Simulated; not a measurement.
# C4O8, r2SCAN: a self-consistent calculation at fixed positions

Program: an electronic-structure code (development build), plane waves with its own PAW datasets. The cell is strained, with displaced atoms. It was generated, and needn't be a real material.

## Input

Lengths are in Å, energies in eV and positions fractional. Keys for the starting density, mixing and convergence are left out.

```yaml
crystal:
  lattice:
    - [5.73030996, 0.14512933, -0.02193801]
    - [0.14512933, 5.60008818, -0.0213684]
    - [-0.02193801, -0.0213684, 5.65260361]
  atoms:
    - { symbol: C, position: [0.00136929, 0.98551066, 0.00234127] }
    - { symbol: C, position: [0.49877405, 0.99900305, 0.49169132] }
    - { symbol: C, position: [0.51128924, 0.50420925, 0.0032651] }
    - { symbol: C, position: [0.99696646, 0.49392274, 0.49004933] }
    - { symbol: O, position: [0.10179533, 0.10500188, 0.12123689] }
    - { symbol: O, position: [0.38753666, 0.88441235, 0.60490182] }
    - { symbol: O, position: [0.60510409, 0.39174595, 0.89325662] }
    - { symbol: O, position: [0.89478185, 0.61195472, 0.39736287] }
    - { symbol: O, position: [0.89651642, 0.8916653, 0.89263812] }
    - { symbol: O, position: [0.59307872, 0.10597362, 0.37918227] }
    - { symbol: O, position: [0.39136661, 0.60638096, 0.11441663] }
    - { symbol: O, position: [0.11024116, 0.3948856, 0.60700131] }
kpoints:
  mp_grid: { grid: [3, 3, 3], shift: [0.5, 0.5, 0.5] }
magnetization:
  spin_polarized: false
scf:
  occupations: { method: fermi_dirac }
  lower_state_search: "off"
hamiltonian:
  pseudopotentials: { kind: paw }
  xc: r2scan
basis:
  ecutwfc: 500
```

## Result

- Free energy: -5543.8453 eV per cell, -461.9871 eV per atom (its zero depends on the PAW datasets)
- Energy extrapolated to zero smearing: -5543.8453 eV per cell
- Valence electrons: 64
- k-points at the start of the run: 14
- Spin: not polarised

Electrons near each atom are the smooth valence density's integral over a sphere (radii in Å: C 1.06, O 0.95). The spheres may overlap, only waves up to 11 Å⁻¹ are summed, and the values aren't ionic charges.

| Atom | Electrons |
|---|---|
| C 1 | 7.06 |
| C 2 | 6.83 |
| C 3 | 7.36 |
| C 4 | 7.51 |
| O 5 | 6.14 |
| O 6 | 6.11 |
| O 7 | 6.36 |
| O 8 | 6.39 |
| O 9 | 6.34 |
| O 10 | 6.28 |
| O 11 | 6.25 |
| O 12 | 6.28 |

Long-wave Fourier components of the smooth valence density, as its integral over the cell times exp(-iG·r), in electrons:

| h k l | d, Å | Re | Im |
|---|---|---|---|
| 1 0 0 | 5.724 | 0.00 | -0.61 |
| 0 0 1 | 5.652 | -0.32 | -1.34 |
| 0 1 0 | 5.595 | -0.10 | 0.74 |
| 1 1 0 | 4.107 | 0.26 | 0.08 |
| 1 0 -1 | 4.037 | 0.05 | 0.62 |
| 1 0 1 | 4.007 | -0.38 | 1.38 |
| 0 1 -1 | 3.991 | 0.60 | 0.59 |
| 0 1 1 | 3.962 | -0.12 | -0.84 |
| 1 -1 0 | 3.902 | 0.15 | -0.63 |
| 1 1 -1 | 3.340 | 27.1 | 0.41 |
| 1 1 1 | 3.306 | 26.9 | 1.00 |
| 1 -1 1 | 3.212 | 25.8 | -0.11 |
| 1 -1 -1 | 3.211 | 25.7 | -0.34 |
| 2 0 0 | 2.862 | 16.4 | 0.13 |

This state isn't known to be the ground state.
